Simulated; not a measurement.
# GeO6TeBa2, r2SCAN: a self-consistent calculation at fixed positions

Program: an electronic-structure code (development build), plane waves with its own PAW datasets. The cell is a slab in vacuum. It was generated, and needn't be a real material.

## Input

Lengths are in Å, energies in eV and positions fractional. Keys for the starting density, mixing and convergence are left out.

```yaml
crystal:
  lattice:
    - [5.654901, 0.0, 0.0]
    - [2.832766, -4.940176, 0.0]
    - [0.0, 0.0, 20.66528175]
  atoms:
    - { symbol: Ge, position: [0.292075, 0.294604, 0.58868211] }
    - { symbol: O, position: [0.456858, 0.451625, 0.53006537] }
    - { symbol: O, position: [0.275299, 0.815591, 0.41131789] }
    - { symbol: O, position: [0.801107, 0.810364, 0.41593951] }
    - { symbol: O, position: [0.96855, 0.456156, 0.5279924] }
    - { symbol: O, position: [0.80333, 0.283473, 0.41428741] }
    - { symbol: O, position: [0.451602, 0.970158, 0.53479805] }
    - { symbol: Te, position: [0.626841, 0.62816, 0.46400069] }
    - { symbol: Ba, position: [0.284512, 0.287251, 0.42149056] }
    - { symbol: Ba, position: [0.960814, 0.964152, 0.52986516] }
kpoints:
  mp_grid: { grid: [4, 4, 1], shift: [0.5, 0.5, 0.0] }
magnetization:
  spin_polarized: false
scf:
  occupations: { method: fermi_dirac, width: 0.11 }
  lower_state_search: "off"
hamiltonian:
  pseudopotentials: { kind: paw }
  xc: r2scan
efield:
  axis: 3
  dipole_correction: true
  amplitude: -0.253
basis:
  ecutwfc: 500
```

## Result

- Free energy: -26639.6774 eV per cell, -2663.9677 eV per atom (its zero depends on the PAW datasets)
- Energy extrapolated to zero smearing: -26639.6747 eV per cell
- Valence electrons: 86
- k-points at the start of the run: 8
- Spin: not polarised

Electrons near each atom are the smooth valence density's integral over a sphere (radii in Å: Ge 1.40, O 0.95, Te 1.40, Ba 1.40). The spheres may overlap, only waves up to 11 Å⁻¹ are summed, and the values aren't ionic charges.

| Atom | Electrons |
|---|---|
| Ge 1 | 13.02 |
| O 2 | 5.68 |
| O 3 | 5.56 |
| O 4 | 5.59 |
| O 5 | 5.70 |
| O 6 | 5.61 |
| O 7 | 5.68 |
| Te 8 | 14.34 |
| Ba 9 | 7.39 |
| Ba 10 | 7.37 |

Long-wave Fourier components of the smooth valence density, as its integral over the cell times exp(-iG·r), in electrons:

| h k l | d, Å | Re | Im |
|---|---|---|---|
| 0 0 1 | 20.665 | -78.2 | -4.81 |
| 0 0 2 | 10.333 | 57.4 | 7.73 |
| 0 0 3 | 6.888 | -30.4 | -7.57 |
| 0 0 4 | 5.166 | 5.25 | 4.32 |
| 0 1 0 | 4.940 | -9.23 | -4.39 |
| 1 1 0 | 4.910 | -10.5 | -5.13 |
| 1 0 0 | 4.906 | -9.49 | -4.11 |
| 0 1 1 | 4.805 | 16.5 | 2.41 |
| 0 1 -1 | 4.805 | 1.08 | 3.27 |
| 1 1 1 | 4.777 | 3.02 | 0.21 |
| 1 1 -1 | 4.777 | 15.0 | 11.1 |
| 1 0 1 | 4.773 | 16.7 | 1.91 |
| 1 0 -1 | 4.773 | 1.16 | 3.02 |
| 0 1 2 | 4.457 | -20.9 | 1.38 |

This state isn't known to be the ground state.
